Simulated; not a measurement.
# Au2Zn2, r2SCAN with spin-orbit coupling: a self-consistent calculation at fixed positions

Program: an electronic-structure code (development build), plane waves with its own PAW datasets. The cell is strained, with displaced atoms. It was generated, and needn't be a real material.

## Input

Lengths are in Å, energies in eV and positions fractional. Keys for the starting density, mixing and convergence are left out.

```yaml
crystal:
  lattice:
    - [6.366747, 0.027303, 0.002993]
    - [0.013652, 3.154176, 0.016991]
    - [0.001496, 0.016991, 3.163756]
  atoms:
    - { symbol: Au, position: [0.982321, 0.952501, 0.999707] }
    - { symbol: Au, position: [0.497883, 0.978281, 0.00889] }
    - { symbol: Zn, position: [0.255296, 0.418579, 0.499827] }
    - { symbol: Zn, position: [0.730674, 0.503515, 0.405194] }
kpoints:
  mp_grid: { grid: [3, 6, 6], shift: [0.5, 0.0, 0.0] }
magnetization:
  noncollinear: true
  spin_orbit: true
scf:
  occupations: { method: fermi_dirac }
hamiltonian:
  pseudopotentials: { kind: paw_fr }
  xc: r2scan
basis:
  ecutwfc: 500
```

## Result

- Free energy: -32924.5081 eV per cell, -8231.1270 eV per atom (its zero depends on the PAW datasets)
- Energy extrapolated to zero smearing: -32924.4907 eV per cell
- Valence electrons: 62
- k-points at the start of the run: 56
- Spin: spinor wavefunctions, with every site's spin moment under 0.01 μB

Electrons near each atom are the smooth valence density's integral over a sphere (radii in Å: Au 1.40, Zn 1.40). The spheres may overlap, only waves up to 11 Å⁻¹ are summed, and the values aren't ionic charges.

| Atom | Electrons |
|---|---|
| Au 1 | 17.88 |
| Au 2 | 18.02 |
| Zn 3 | 11.28 |
| Zn 4 | 11.49 |

Long-wave Fourier components of the smooth valence density, as its integral over the cell times exp(-iG·r), in electrons:

| h k l | d, Å | Re | Im |
|---|---|---|---|
| 1 0 0 | 6.367 | -1.78 | 1.58 |
| 2 0 0 | 3.183 | 7.23 | 1.54 |
| 0 0 1 | 3.164 | 8.67 | -5.59 |
| 0 1 0 | 3.154 | 7.61 | 1.21 |
| 1 1 0 | 2.836 | -3.77 | 1.91 |
| 1 0 1 | 2.834 | 5.60 | 3.75 |
| 1 0 -1 | 2.832 | -3.51 | 1.34 |
| 1 -1 0 | 2.817 | 5.30 | -1.81 |
| 2 1 0 | 2.250 | 28.8 | 10.1 |
| 0 1 1 | 2.246 | 28.4 | 10.4 |
| 2 0 1 | 2.245 | 28.2 | 6.35 |
| 2 0 -1 | 2.243 | 30.1 | -0.36 |
| 2 -1 0 | 2.231 | 29.1 | -3.52 |
| 0 1 -1 | 2.222 | 27.7 | 3.38 |

This state isn't known to be the ground state.
